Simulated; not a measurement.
# Eu2Ge2K2Se8, a composed functional +U: a self-consistent calculation at fixed positions

Program: an electronic-structure code (development build), plane waves with its own PAW datasets. The cell is a known structure type with other elements put in, at an estimated volume. It was generated, and needn't be a real material.

## Input

Lengths are in Å, energies in eV and positions fractional. Keys for the starting density, mixing and convergence are left out.

```yaml
crystal:
  lattice:
    - [6.766149, 0.0, 0.0]
    - [0.0, 6.910618, 0.0]
    - [-2.733379, 0.0, 8.513468]
  atoms:
    - { symbol: Eu, position: [0.2698, 0.96425, 0.94753] }
    - { symbol: Eu, position: [0.7302, 0.46425, 0.05247] }
    - { symbol: Ge, position: [0.72077, 0.99863, 0.82084] }
    - { symbol: Ge, position: [0.27923, 0.49863, 0.17916] }
    - { symbol: K, position: [0.2329, 0.9821, 0.4361] }
    - { symbol: K, position: [0.7671, 0.4821, 0.5639] }
    - { symbol: Se, position: [0.4741, 0.2375, 0.7753] }
    - { symbol: Se, position: [0.5259, 0.7375, 0.2247] }
    - { symbol: Se, position: [0.4843, 0.228, 0.2084] }
    - { symbol: Se, position: [0.5157, 0.728, 0.7916] }
    - { symbol: Se, position: [0.9208, 0.0008, 0.6589] }
    - { symbol: Se, position: [0.0792, 0.5008, 0.3411] }
    - { symbol: Se, position: [0.0729, 0.5567, 0.927] }
    - { symbol: Se, position: [0.9271, 0.0567, 0.073] }
kpoints:
  mp_grid: { grid: [3, 3, 2], shift: [0.5, 0.5, 0.0] }
magnetization:
  spin_polarized: false
scf:
  occupations: { method: fermi_dirac }
hamiltonian:
  pseudopotentials: { kind: paw }
  xc: { exchange: { pbe: 0.12, rpbe: 0.88 }, correlation: lda }
  hubbard:
    projectors: all-electron-ortho-atomic
    sites: [{ species: Eu, l: f, u: 7.35, j: 0.95 }]
basis:
  ecutwfc: 420
```

## Result

- Free energy: -73597.1956 eV per cell, -5256.9425 eV per atom (its zero depends on the PAW datasets)
- Energy extrapolated to zero smearing: -73597.1952 eV per cell
- Valence electrons: 208
- k-points at the start of the run: 8
- Spin: not polarised

Electrons near each atom are the smooth valence density's integral over a sphere (radii in Å: Eu 1.40, Ge 1.40, K 1.40, Se 1.40). The spheres may overlap, only waves up to 11 Å⁻¹ are summed, and the values aren't ionic charges.

| Atom | Electrons |
|---|---|
| Eu 1 | 14.56 |
| Eu 2 | 14.56 |
| Ge 3 | 13.43 |
| Ge 4 | 13.43 |
| K 5 | 7.82 |
| K 6 | 7.82 |
| Se 7 | 15.19 |
| Se 8 | 15.19 |
| Se 9 | 15.20 |
| Se 10 | 15.20 |
| Se 11 | 15.18 |
| Se 12 | 15.18 |
| Se 13 | 15.21 |
| Se 14 | 15.21 |

Eigenvalues of the Hubbard occupation matrices (for one spin):

- Eu 1 4f: 0.01 0.01 0.01 0.03 1.00 1.00 1.00
- Eu 2 4f: 0.01 0.01 0.01 0.03 1.00 1.00 1.00

Long-wave Fourier components of the smooth valence density, as its integral over the cell times exp(-iG·r), in electrons:

| h k l | d, Å | Re | Im |
|---|---|---|---|
| 0 0 1 | 8.514 | 49.0 | 0.00 |
| 1 0 0 | 6.442 | -12.5 | 0.00 |
| 1 0 -1 | 6.115 | 13.6 | 0.00 |
| 0 1 1 | 5.365 | -4.95 | 35.3 |
| 0 1 -1 | 5.365 | 4.95 | -35.3 |
| 1 1 0 | 4.712 | 4.20 | 8.24 |
| 1 -1 0 | 4.712 | -4.20 | 8.24 |
| 1 1 -1 | 4.580 | 9.97 | -4.49 |
| 1 -1 -1 | 4.580 | -9.97 | -4.49 |
| 1 0 1 | 4.516 | -29.5 | 0.00 |
| 0 0 2 | 4.257 | -28.5 | 0.00 |
| 1 0 -2 | 4.189 | 25.5 | 0.00 |
| 1 1 1 | 3.780 | 2.11 | 7.48 |
| 1 -1 1 | 3.780 | -2.11 | 7.48 |

This state isn't known to be the ground state.
